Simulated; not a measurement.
# Cu2O2, r2SCAN: a self-consistent calculation at fixed positions

Program: an electronic-structure code (development build), plane waves with its own PAW datasets. The cell is a known structure type with other elements put in, at an estimated volume. It was generated, and needn't be a real material.

## Input

Lengths are in Å, energies in eV and positions fractional. Keys for the starting density, mixing and convergence are left out.

```yaml
crystal:
  lattice:
    - [4.20447647, 2.10223823, 2.10223823]
    - [2.10223823, 4.20447647, 2.10223823]
    - [2.10223823, 2.10223823, 4.20447647]
  atoms:
    - { symbol: Cu, position: [0.0, 0.0, 0.0], spin: 1.0 }
    - { symbol: Cu, position: [0.5, 0.5, 0.5], spin: 1.0 }
    - { symbol: O, position: [0.25, 0.25, 0.25] }
    - { symbol: O, position: [0.75, 0.75, 0.75] }
kpoints:
  mp_grid: { grid: [7, 7, 7], shift: [0.5, 0.5, 0.5] }
magnetization:
  spin_polarized: true
scf:
  occupations: { method: fermi_dirac, width: 0.0119 }
hamiltonian:
  pseudopotentials: { kind: paw }
  xc: r2scan
basis:
  ecutwfc: 500
```

## Result

- Free energy: -14396.7860 eV per cell, -3599.1965 eV per atom (its zero depends on the PAW datasets)
- Energy extrapolated to zero smearing: -14396.7857 eV per cell
- Valence electrons: 50
- k-points at the start of the run: 44
- Spin: collinear
- Total spin moment of the cell: about 2.0 μB

Electrons near each atom are the smooth valence density's integral over a sphere (radii in Å: Cu 1.40, O 0.95). The spheres may overlap, only waves up to 11 Å⁻¹ are summed, and the values aren't ionic charges. The spin moments are the program's own, from other spheres that don't overlap.

| Atom | Electrons | Spin moment, μB |
|---|---|---|
| Cu 1 | 18.69 | 0.65 |
| Cu 2 | 18.69 | 0.65 |
| O 3 | 5.68 | 0.36 |
| O 4 | 5.68 | 0.36 |

Long-wave Fourier components of the smooth valence density, as its integral over the cell times exp(-iG·r), in electrons:

| h k l | d, Å | Re | Im |
|---|---|---|---|
| 1 0 1 | 2.428 | 18.5 | 0.00 |
| 1 1 0 | 2.428 | 18.5 | 0.00 |
| 0 1 1 | 2.428 | 18.5 | 0.00 |
| 2 2 2 | 2.428 | 18.5 | 0.00 |
| 2 1 1 | 2.102 | 30.1 | 0.00 |
| 1 1 2 | 2.102 | 30.1 | 0.00 |
| 1 2 1 | 2.102 | 30.1 | 0.00 |
| 0 1 -1 | 1.486 | 20.6 | 0.00 |
| 1 0 -1 | 1.486 | 20.6 | 0.00 |
| 1 -1 0 | 1.486 | 20.6 | 0.00 |
| 3 3 2 | 1.486 | 20.6 | 0.00 |
| 2 3 3 | 1.486 | 20.6 | 0.00 |
| 3 2 3 | 1.486 | 20.6 | 0.00 |
| 2 0 0 | 1.268 | 11.5 | 0.00 |

This state isn't known to be the ground state.
